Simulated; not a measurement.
# SnLiPd2, PBE: a self-consistent calculation at fixed positions

Program: an electronic-structure code (development build), plane waves with its own PAW datasets. The cell is strained, with displaced atoms. It was generated, and needn't be a real material.

## Input

Lengths are in Å, energies in eV and positions fractional. Keys for the starting density, mixing and convergence are left out.

```yaml
crystal:
  lattice:
    - [0.10643, 3.251645, 3.031679]
    - [3.280697, 0.15375, 2.984359]
    - [3.315355, 3.238983, 0.119092]
  atoms:
    - { symbol: Sn, position: [0.001978, 0.978746, 0.976194] }
    - { symbol: Li, position: [0.53682, 0.480716, 0.491058] }
    - { symbol: Pd, position: [0.240336, 0.246804, 0.313572] }
    - { symbol: Pd, position: [0.800573, 0.764246, 0.706879] }
kpoints:
  mp_grid: { grid: [5, 5, 5], shift: [0.0, 0.0, 0.0] }
magnetization:
  spin_polarized: false
scf:
  occupations: { method: fermi_dirac }
  lower_state_search: "off"
hamiltonian:
  pseudopotentials: { kind: paw }
  xc: pbe
basis:
  ecutwfc: 420
```

## Result

- Free energy: -20176.2803 eV per cell, -5044.0701 eV per atom (its zero depends on the PAW datasets)
- Energy extrapolated to zero smearing: -20176.2522 eV per cell
- Valence electrons: 53
- k-points at the start of the run: 63
- Spin: not polarised

Electrons near each atom are the smooth valence density's integral over a sphere (radii in Å: Sn 1.40, Li 1.40, Pd 1.40). The spheres may overlap, only waves up to 11 Å⁻¹ are summed, and the values aren't ionic charges.

| Atom | Electrons |
|---|---|
| Sn 1 | 12.63 |
| Li 2 | 3.12 |
| Pd 3 | 17.55 |
| Pd 4 | 17.43 |

Long-wave Fourier components of the smooth valence density, as its integral over the cell times exp(-iG·r), in electrons:

| h k l | d, Å | Re | Im |
|---|---|---|---|
| 1 1 1 | 3.740 | 9.51 | 2.10 |
| 1 0 0 | 3.582 | 12.2 | -0.28 |
| 0 0 1 | 3.546 | -1.56 | 1.82 |
| 0 1 0 | 3.503 | 8.49 | 0.92 |
| 0 1 1 | 3.242 | -13.3 | 5.17 |
| 1 0 1 | 3.163 | -13.2 | 5.46 |
| 1 1 0 | 2.945 | -12.2 | 4.39 |
| 1 1 2 | 2.314 | 23.0 | -2.18 |
| 1 -1 0 | 2.217 | 24.2 | -2.98 |
| 2 1 1 | 2.215 | 23.2 | -4.83 |
| 1 2 1 | 2.203 | 23.3 | -1.97 |
| 1 0 -1 | 2.157 | 21.4 | -2.26 |
| 0 1 -1 | 2.100 | 21.7 | 0.46 |
| 1 2 2 | 1.979 | -2.15 | 4.25 |

This state isn't known to be the ground state.
